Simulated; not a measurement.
# B2PrOs2, PBE +U: a self-consistent calculation at fixed positions

Program: an electronic-structure code (development build), plane waves with its own PAW datasets. The cell is a known structure type with other elements put in, then strained and with its atoms displaced. It was generated, and needn't be a real material.

## Input

Lengths are in Å, energies in eV and positions fractional. Keys for the starting density, mixing and convergence are left out.

```yaml
crystal:
  lattice:
    - [-0.002844, 3.698358, -0.001014]
    - [3.754812, -0.002844, -0.051761]
    - [1.936583, 1.848944, -4.490395]
  atoms:
    - { symbol: B, position: [0.441027, 0.370096, 0.234164] }
    - { symbol: B, position: [0.537793, 0.563584, 0.843384] }
    - { symbol: Pr, position: [0.9931, 0.030001, 0.019052] }
    - { symbol: Os, position: [0.721765, 0.224446, 0.537818] }
    - { symbol: Os, position: [0.255519, 0.813803, 0.468251] }
kpoints:
  mp_grid: { grid: [5, 5, 4], shift: [0.5, 0.0, 0.5] }
magnetization:
  spin_polarized: true
scf:
  occupations: { method: fermi_dirac }
hamiltonian:
  pseudopotentials: { kind: paw }
  xc: pbe
  hubbard:
    projectors: all-electron-ortho-atomic
    sites:
      - { species: Os, l: d, u_eff: 2.46 }
      - { species: Pr, l: f, u_eff: 7.48 }
basis:
  ecutwfc: 420
```

## Result

- Free energy: -30007.6521 eV per cell, -6001.5304 eV per atom (its zero depends on the PAW datasets)
- Energy extrapolated to zero smearing: -30007.6032 eV per cell
- Valence electrons: 51
- k-points at the start of the run: 50
- Spin: collinear
- Total spin moment of the cell: about 1.6 μB

Electrons near each atom are the smooth valence density's integral over a sphere (radii in Å: B 1.15, Pr 1.40, Os 1.40). The spheres may overlap, only waves up to 11 Å⁻¹ are summed, and the values aren't ionic charges. The spin moments are the program's own, from other spheres that don't overlap.

| Atom | Electrons | Spin moment, μB |
|---|---|---|
| B 1 | 3.49 | 0.01 |
| B 2 | 2.98 | 0.01 |
| Pr 3 | 10.91 | 1.87 |
| Os 4 | 15.45 | -0.15 |
| Os 5 | 15.55 | -0.14 |

Long-wave Fourier components of the smooth valence density, as its integral over the cell times exp(-iG·r), in electrons:

| h k l | d, Å | Re | Im |
|---|---|---|---|
| 0 0 1 | 4.463 | -14.0 | -0.96 |
| 0 1 1 | 3.494 | 2.45 | -1.82 |
| 0 1 0 | 3.427 | 9.65 | -2.55 |
| 1 0 1 | 3.417 | 2.40 | -0.26 |
| 1 0 0 | 3.416 | 1.28 | -0.08 |
| 1 -1 0 | 2.636 | -8.71 | -2.31 |
| 1 1 1 | 2.632 | -9.00 | -0.04 |
| 0 1 2 | 2.363 | 1.69 | -1.24 |
| 1 0 2 | 2.319 | 8.56 | -0.88 |
| 1 0 -1 | 2.317 | 7.55 | 0.89 |
| 0 1 -1 | 2.301 | -2.46 | 0.56 |
| 1 -1 -1 | 2.289 | 16.8 | 4.00 |
| 1 1 2 | 2.287 | 16.0 | -2.44 |
| 1 -1 1 | 2.252 | 14.7 | 2.34 |

This state isn't known to be the ground state. An open f shell has many self-consistent states, and a run often ends in a higher one.
